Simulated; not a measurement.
# F6NaLuCs2, PBE: a self-consistent calculation at fixed positions

Program: an electronic-structure code (development build), plane waves with its own PAW datasets. The cell is a known structure type with other elements put in, at an estimated volume. It was generated, and needn't be a real material.

## Input

Lengths are in Å, energies in eV and positions fractional. Keys for the starting density, mixing and convergence are left out.

```yaml
crystal:
  lattice:
    - [0.0, 4.40547, 4.40547]
    - [4.40547, 0.0, 4.40547]
    - [4.40547, 4.40547, 0.0]
  atoms:
    - { symbol: F, position: [0.785, 0.215, 0.215] }
    - { symbol: F, position: [0.215, 0.785, 0.215] }
    - { symbol: F, position: [0.215, 0.785, 0.785] }
    - { symbol: F, position: [0.785, 0.215, 0.785] }
    - { symbol: F, position: [0.215, 0.215, 0.785] }
    - { symbol: F, position: [0.785, 0.785, 0.215] }
    - { symbol: Na, position: [0.5, 0.5, 0.5] }
    - { symbol: Lu, position: [0.0, 0.0, 0.0] }
    - { symbol: Cs, position: [0.25, 0.25, 0.25] }
    - { symbol: Cs, position: [0.75, 0.75, 0.75] }
kpoints:
  mp_grid: { grid: [4, 4, 4], shift: [0.0, 0.0, 0.0] }
magnetization:
  spin_polarized: false
scf:
  occupations: { method: methfessel_paxton, width: 0.0648 }
  lower_state_search: "off"
hamiltonian:
  pseudopotentials: { kind: paw }
  xc: pbe
basis:
  ecutwfc: 420
```

## Result

- Free energy: -32422.7281 eV per cell, -3242.2728 eV per atom (its zero depends on the PAW datasets)
- Energy extrapolated to zero smearing: -32422.7281 eV per cell
- Valence electrons: 94
- k-points at the start of the run: 8
- Spin: not polarised

Electrons near each atom are the smooth valence density's integral over a sphere (radii in Å: F 0.96, Na 1.40, Lu 1.40, Cs 1.40). The spheres may overlap, only waves up to 11 Å⁻¹ are summed, and the values aren't ionic charges.

| Atom | Electrons |
|---|---|
| F 1 | 6.81 |
| F 2 | 6.81 |
| F 3 | 6.81 |
| F 4 | 6.81 |
| F 5 | 6.81 |
| F 6 | 6.81 |
| Na 7 | 8.21 |
| Lu 8 | 24.91 |
| Cs 9 | 6.72 |
| Cs 10 | 6.72 |

Long-wave Fourier components of the smooth valence density, as its integral over the cell times exp(-iG·r), in electrons:

| h k l | d, Å | Re | Im |
|---|---|---|---|
| 0 0 1 | 5.087 | 22.2 | 0.00 |
| 0 1 0 | 5.087 | 22.2 | 0.00 |
| 1 0 0 | 5.087 | 22.2 | 0.00 |
| 1 1 1 | 5.087 | 22.2 | 0.00 |
| 0 1 1 | 4.405 | 31.6 | 0.00 |
| 1 0 1 | 4.405 | 31.6 | 0.00 |
| 1 1 0 | 4.405 | 31.6 | 0.00 |
| 0 1 -1 | 3.115 | 21.7 | 0.00 |
| 1 0 -1 | 3.115 | 21.7 | 0.00 |
| 1 1 2 | 3.115 | 21.7 | 0.00 |
| 1 2 1 | 3.115 | 21.7 | 0.00 |
| 1 -1 0 | 3.115 | 21.7 | 0.00 |
| 2 1 1 | 3.115 | 21.7 | 0.00 |
| 0 1 2 | 2.657 | 7.95 | 0.00 |

This state isn't known to be the ground state.
